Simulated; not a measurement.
# LuCd, PBE: a self-consistent calculation at fixed positions

Program: an electronic-structure code (development build), plane waves with its own PAW datasets. The cell is a known structure type with other elements put in, then strained and with its atoms displaced. It was generated, and needn't be a real material.

## Input

Lengths are in Å, energies in eV and positions fractional. Keys for the starting density, mixing and convergence are left out.

```yaml
crystal:
  lattice:
    - [3.660217, 0.030396, -0.027561]
    - [0.030396, 3.758544, -0.037809]
    - [-0.027561, -0.037809, 3.662713]
  atoms:
    - { symbol: Lu, position: [0.005097, 0.962185, 0.01381] }
    - { symbol: Cd, position: [0.531947, 0.53743, 0.507002] }
kpoints:
  mp_grid: { grid: [5, 5, 5], shift: [0.5, 0.5, 0.0] }
magnetization:
  spin_polarized: false
scf:
  occupations: { method: fermi_dirac, width: 0.0867 }
  lower_state_search: "off"
hamiltonian:
  pseudopotentials: { kind: paw }
  xc: pbe
basis:
  ecutwfc: 420
```

## Result

- Free energy: -22987.3320 eV per cell, -11493.6660 eV per atom (its zero depends on the PAW datasets)
- Energy extrapolated to zero smearing: -22987.3149 eV per cell
- Valence electrons: 45
- k-points at the start of the run: 63
- Spin: not polarised

Electrons near each atom are the smooth valence density's integral over a sphere (radii in Å: Lu 1.40, Cd 1.40). The spheres may overlap, only waves up to 11 Å⁻¹ are summed, and the values aren't ionic charges.

| Atom | Electrons |
|---|---|
| Lu 1 | 22.78 |
| Cd 2 | 18.86 |

Long-wave Fourier components of the smooth valence density, as its integral over the cell times exp(-iG·r), in electrons:

| h k l | d, Å | Re | Im |
|---|---|---|---|
| 0 1 0 | 3.758 | 3.71 | 8.13 |
| 0 0 1 | 3.662 | 3.73 | -0.98 |
| 1 0 0 | 3.659 | 4.10 | 2.43 |
| 0 1 -1 | 2.649 | 27.0 | 2.71 |
| 1 1 0 | 2.643 | 26.5 | -1.93 |
| 1 0 -1 | 2.608 | 27.6 | -1.03 |
| 1 -1 0 | 2.601 | 27.1 | -3.74 |
| 0 1 1 | 2.596 | 27.0 | -0.97 |
| 1 0 1 | 2.570 | 27.0 | -4.73 |
| 1 1 -1 | 2.169 | 3.78 | 7.78 |
| 1 -1 1 | 2.124 | 2.73 | -4.57 |
| 1 1 1 | 2.118 | 4.58 | 6.10 |
| 1 -1 -1 | 2.117 | 3.37 | -3.19 |
| 0 2 0 | 1.879 | 18.0 | 1.53 |

This state isn't known to be the ground state.
